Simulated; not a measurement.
# Pd3Tl3Y3, a composed functional: a self-consistent calculation at fixed positions

Program: an electronic-structure code (development build), plane waves with its own PAW datasets. The cell is a slab in vacuum. It was generated, and needn't be a real material.

## Input

Lengths are in Å, energies in eV and positions fractional. Keys for the starting density, mixing and convergence are left out.

```yaml
crystal:
  lattice:
    - [7.740532, 0.0, 0.0]
    - [0.018842, 3.764293, 0.0]
    - [0.0, 0.0, 23.29094863]
  atoms:
    - { symbol: Pd, position: [0.152776, 0.455489, 0.4459267] }
    - { symbol: Tl, position: [0.991217, 0.037952, 0.505248] }
    - { symbol: Tl, position: [0.036261, 0.047621, 0.36494864] }
    - { symbol: Tl, position: [0.394335, 0.987491, 0.439793] }
    - { symbol: Pd, position: [0.644189, 0.022227, 0.52773851] }
    - { symbol: Pd, position: [0.106151, 0.055529, 0.63505136] }
    - { symbol: "Y", position: [0.856461, 0.525865, 0.61938075] }
    - { symbol: "Y", position: [0.353672, 0.507661, 0.54774921] }
    - { symbol: "Y", position: [0.686334, 0.563679, 0.44002781] }
kpoints:
  mp_grid: { grid: [3, 5, 1], shift: [0.0, 0.0, 0.0] }
magnetization:
  spin_polarized: false
scf:
  occupations: { method: cold, width: 0.1945 }
  lower_state_search: "off"
hamiltonian:
  pseudopotentials: { kind: paw }
  xc: { exchange: r2scan, correlation: pbe }
efield:
  axis: 3
  dipole_correction: true
  amplitude: -0.128
basis:
  ecutwfc: 500
```

## Result

- Free energy: -66903.2962 eV per cell, -7433.6996 eV per atom (its zero depends on the PAW datasets)
- Energy extrapolated to zero smearing: -66903.2881 eV per cell
- Valence electrons: 126
- k-points at the start of the run: 8
- Spin: not polarised

Electrons near each atom are the smooth valence density's integral over a sphere (radii in Å: Pd 1.40, Tl 1.40, Y 1.40). The spheres may overlap, only waves up to 11 Å⁻¹ are summed, and the values aren't ionic charges.

| Atom | Electrons |
|---|---|
| Pd 1 | 17.64 |
| Tl 2 | 11.51 |
| Tl 3 | 11.28 |
| Tl 4 | 11.60 |
| Pd 5 | 17.43 |
| Pd 6 | 17.24 |
| Y 7 | 8.76 |
| Y 8 | 8.78 |
| Y 9 | 8.91 |

Long-wave Fourier components of the smooth valence density, as the integral over the cell of the density times exp(-iG·r), in electrons:

| h k l | d, Å | Re | Im |
|---|---|---|---|
| 0 0 1 | 23.291 | -108 | 3.21 |
| 0 0 2 | 11.646 | 64.4 | -1.40 |
| 0 0 3 | 7.764 | -20.5 | -6.18 |
| 1 0 0 | 7.740 | 22.7 | -11.6 |
| 1 0 1 | 7.345 | -16.7 | 12.1 |
| 1 0 -1 | 7.345 | -10.2 | 4.31 |
| 1 0 2 | 6.446 | 0.22 | -4.69 |
| 1 0 -2 | 6.446 | -14.5 | 4.05 |
| 0 0 4 | 5.823 | -3.65 | 15.2 |
| 1 0 3 | 5.481 | 11.2 | -6.74 |
| 1 0 -3 | 5.481 | 35.3 | -7.37 |
| 0 0 5 | 4.658 | 4.96 | -19.6 |
| 1 0 4 | 4.653 | -7.52 | 16.6 |
| 1 0 -4 | 4.653 | -38.8 | 3.63 |

This state isn't known to be the ground state.
